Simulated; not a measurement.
# CoKCs2F6, a composed functional: a self-consistent calculation at fixed positions

Program: an electronic-structure code (development build), plane waves with its own PAW datasets. The cell is a known structure type with other elements put in, at an estimated volume. It was generated, and needn't be a real material.

## Input

Lengths are in Å, energies in eV and positions fractional. Keys for the starting density, mixing and convergence are left out.

```yaml
crystal:
  lattice:
    - [0.0, 4.51450836, 4.51450836]
    - [4.51450836, 0.0, 4.51450836]
    - [4.51450836, 4.51450836, 0.0]
  atoms:
    - { symbol: Co, position: [0.0, 0.0, 0.0] }
    - { symbol: K, position: [0.5, 0.5, 0.5] }
    - { symbol: Cs, position: [0.25, 0.25, 0.25] }
    - { symbol: Cs, position: [0.75, 0.75, 0.75] }
    - { symbol: F, position: [0.773, 0.227, 0.227] }
    - { symbol: F, position: [0.227, 0.773, 0.227] }
    - { symbol: F, position: [0.227, 0.773, 0.773] }
    - { symbol: F, position: [0.773, 0.227, 0.773] }
    - { symbol: F, position: [0.227, 0.227, 0.773] }
    - { symbol: F, position: [0.773, 0.773, 0.227] }
kpoints:
  mp_grid: { grid: [4, 4, 4], shift: [0.0, 0.0, 0.0] }
magnetization:
  spin_polarized: false
scf:
  occupations: { method: fermi_dirac }
  lower_state_search: "off"
hamiltonian:
  pseudopotentials: { kind: paw }
  xc: { exchange: slater, correlation: pbe }
basis:
  ecutwfc: 420
```

## Result

- Free energy: -22105.0161 eV per cell, -2210.5016 eV per atom (its zero depends on the PAW datasets)
- Energy extrapolated to zero smearing: -22104.9408 eV per cell
- Valence electrons: 86
- k-points at the start of the run: 8
- Spin: not polarised

Electrons near each atom are the smooth valence density's integral over a sphere (radii in Å: Co 1.39, K 1.40, Cs 1.40, F 0.96). The spheres may overlap, only waves up to 11 Å⁻¹ are summed, and the values aren't ionic charges.

| Atom | Electrons |
|---|---|
| Co 1 | 16.46 |
| K 2 | 7.98 |
| Cs 3 | 6.65 |
| Cs 4 | 6.65 |
| F 5 | 6.59 |
| F 6 | 6.59 |
| F 7 | 6.59 |
| F 8 | 6.59 |
| F 9 | 6.59 |
| F 10 | 6.59 |

Long-wave Fourier components of the smooth valence density, as its integral over the cell times exp(-iG·r), in electrons:

| h k l | d, Å | Re | Im |
|---|---|---|---|
| 0 0 1 | 5.213 | 13.5 | 0.00 |
| 0 1 0 | 5.213 | 13.5 | 0.00 |
| 1 0 0 | 5.213 | 13.5 | 0.00 |
| 1 1 1 | 5.213 | 13.5 | 0.00 |
| 0 1 1 | 4.514 | 23.6 | 0.00 |
| 1 0 1 | 4.514 | 23.6 | 0.00 |
| 1 1 0 | 4.514 | 23.6 | 0.00 |
| 0 1 -1 | 3.192 | 14.3 | 0.00 |
| 1 0 -1 | 3.192 | 14.3 | 0.00 |
| 1 1 2 | 3.192 | 14.3 | 0.00 |
| 1 2 1 | 3.192 | 14.3 | 0.00 |
| 1 -1 0 | 3.192 | 14.3 | 0.00 |
| 2 1 1 | 3.192 | 14.3 | 0.00 |
| 0 1 2 | 2.722 | 5.75 | 0.00 |

This state isn't known to be the ground state.
